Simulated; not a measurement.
# Sn2Zr6, a composed functional: a self-consistent calculation at fixed positions

Program: an electronic-structure code (development build), plane waves with its own PAW datasets. The cell is a known structure type with other elements put in, at an estimated volume, with no exact symmetry. It was generated, and needn't be a real material.

## Input

Lengths are in Å, energies in eV and positions fractional. Keys for the starting density, mixing and convergence are left out.

```yaml
crystal:
  lattice:
    - [5.5538235, 0.13396943, -0.04906282]
    - [0.13396943, 5.72527689, -0.12886457]
    - [-0.04906282, -0.12886457, 5.46155328]
  atoms:
    - { symbol: Sn, position: [0.001836, 0.00385, 0.996059] }
    - { symbol: Sn, position: [0.49496, 0.483565, 0.518967] }
    - { symbol: Zr, position: [0.250207, 0.997963, 0.507375] }
    - { symbol: Zr, position: [0.487598, 0.73818, 0.980079] }
    - { symbol: Zr, position: [0.739842, 0.007634, 0.502636] }
    - { symbol: Zr, position: [0.500614, 0.256882, 0.004375] }
    - { symbol: Zr, position: [0.011874, 0.504428, 0.746399] }
    - { symbol: Zr, position: [0.973636, 0.481904, 0.23748] }
kpoints:
  mp_grid: { grid: [3, 3, 4], shift: [0.0, 0.5, 0.5] }
magnetization:
  spin_polarized: false
scf:
  occupations: { method: fermi_dirac }
  lower_state_search: "off"
hamiltonian:
  pseudopotentials: { kind: paw }
  xc: { exchange: { rpw86: 0.47, b88: 0.53 }, correlation: lyp }
basis:
  ecutwfc: 420
```

## Result

- Free energy: -37359.0283 eV per cell, -4669.8785 eV per atom (its zero depends on the PAW datasets)
- Energy extrapolated to zero smearing: -37358.8521 eV per cell
- Valence electrons: 100
- k-points at the start of the run: 18
- Spin: not polarised

Electrons near each atom are the smooth valence density's integral over a sphere (radii in Å: Sn 1.40, Zr 1.40). The spheres may overlap, only waves up to 11 Å⁻¹ are summed, and the values aren't ionic charges.

| Atom | Electrons |
|---|---|
| Sn 1 | 12.54 |
| Sn 2 | 12.58 |
| Zr 3 | 10.21 |
| Zr 4 | 10.19 |
| Zr 5 | 10.21 |
| Zr 6 | 10.20 |
| Zr 7 | 10.25 |
| Zr 8 | 10.22 |

Long-wave Fourier components of the smooth valence density, as its integral over the cell times exp(-iG·r), in electrons:

| h k l | d, Å | Re | Im |
|---|---|---|---|
| 0 1 0 | 5.716 | -1.03 | -2.72 |
| 1 0 0 | 5.549 | -0.75 | -0.37 |
| 0 0 1 | 5.457 | 0.55 | 3.26 |
| 1 1 0 | 4.078 | 6.23 | -0.30 |
| 0 1 -1 | 4.040 | 5.14 | 1.52 |
| 1 0 -1 | 3.922 | 3.13 | 1.35 |
| 1 -1 0 | 3.891 | 3.68 | -0.67 |
| 0 1 1 | 3.860 | 0.81 | 0.32 |
| 1 0 1 | 3.859 | 7.56 | -1.84 |
| 1 1 -1 | 3.338 | 2.60 | -2.71 |
| 1 1 1 | 3.199 | -0.32 | -0.40 |
| 1 -1 1 | 3.198 | -0.59 | 1.87 |
| 1 -1 -1 | 3.139 | 2.07 | -0.51 |
| 0 2 0 | 2.858 | 26.9 | 1.44 |

This state isn't known to be the ground state.
